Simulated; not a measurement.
# Cs2O4Cu6, PBE +U: a self-consistent calculation at fixed positions

Program: an electronic-structure code (development build), plane waves with its own PAW datasets. The cell matches entry 1534985 of the Crystallography Open Database, at 1.028 times its volume per atom.

## Input

Lengths are in Å, energies in eV and positions fractional. Keys for the starting density, mixing and convergence are left out.

```yaml
crystal:
  lattice:
    - [2.64934415, 4.58879527, 0.0]
    - [7.94803244, -4.58879527, 0.0]
    - [0.0, 0.0, 5.4924689]
  atoms:
    - { symbol: Cs, position: [0.0, 0.0, 0.5] }
    - { symbol: Cs, position: [0.5, 0.5, 0.5] }
    - { symbol: O, position: [0.0, 0.3333, 0.19] }
    - { symbol: O, position: [0.5, 0.8333, 0.19] }
    - { symbol: O, position: [0.0, 0.6667, 0.81] }
    - { symbol: O, position: [0.5, 0.1667, 0.81] }
    - { symbol: Cu, position: [0.0, 0.5, 0.0] }
    - { symbol: Cu, position: [0.5, 0.0, 0.0] }
    - { symbol: Cu, position: [0.25, 0.25, 0.0] }
    - { symbol: Cu, position: [0.75, 0.75, 0.0] }
    - { symbol: Cu, position: [0.25, 0.75, 0.0] }
    - { symbol: Cu, position: [0.75, 0.25, 0.0] }
kpoints:
  mp_grid: { grid: [4, 2, 4], shift: [0.0, 0.5, 0.0] }
magnetization:
  spin_polarized: true
scf:
  occupations: { method: fermi_dirac }
hamiltonian:
  pseudopotentials: { kind: paw }
  xc: pbe
  hubbard:
    projectors: all-electron-ortho-atomic
    sites: [{ species: Cu, l: d, u_eff: 5.39 }]
basis:
  ecutwfc: 420
```

## Result

- Free energy: -53356.9973 eV per cell, -4446.4164 eV per atom (its zero depends on the PAW datasets)
- Energy extrapolated to zero smearing: -53356.9973 eV per cell
- Valence electrons: 156
- k-points at the start of the run: 12
- Spin: collinear, with every site's spin moment under 0.01 μB

Electrons near each atom are the smooth valence density's integral over a sphere (radii in Å: Cs 1.40, O 0.95, Cu 1.40). The spheres may overlap, only waves up to 11 Å⁻¹ are summed, and the values aren't ionic charges.

| Atom | Electrons |
|---|---|
| Cs 1 | 6.71 |
| Cs 2 | 6.71 |
| O 3 | 5.65 |
| O 4 | 5.65 |
| O 5 | 5.65 |
| O 6 | 5.65 |
| Cu 7 | 19.13 |
| Cu 8 | 19.13 |
| Cu 9 | 19.13 |
| Cu 10 | 19.13 |
| Cu 11 | 19.13 |
| Cu 12 | 19.13 |

Long-wave Fourier components of the smooth valence density, as its integral over the cell times exp(-iG·r), in electrons:

| h k l | d, Å | Re | Im |
|---|---|---|---|
| 0 0 1 | 5.492 | 99.9 | 0.00 |
| 0 2 0 | 4.589 | -33.5 | 0.00 |
| 1 -1 0 | 4.589 | -33.5 | 0.00 |
| 1 1 0 | 4.589 | -33.5 | 0.00 |
| 0 2 1 | 3.522 | -26.7 | 0.00 |
| 0 2 -1 | 3.522 | -58.2 | 0.00 |
| 1 -1 1 | 3.522 | -26.7 | 0.00 |
| 1 -1 -1 | 3.522 | -58.2 | 0.00 |
| 1 1 1 | 3.522 | -58.2 | 0.00 |
| 1 1 -1 | 3.522 | -26.7 | 0.00 |
| 0 0 2 | 2.746 | 76.4 | 0.00 |
| 1 3 0 | 2.649 | -6.83 | 0.00 |
| 1 -3 0 | 2.649 | -6.83 | 0.00 |
| 2 0 0 | 2.649 | -6.83 | 0.00 |

This state isn't known to be the ground state.
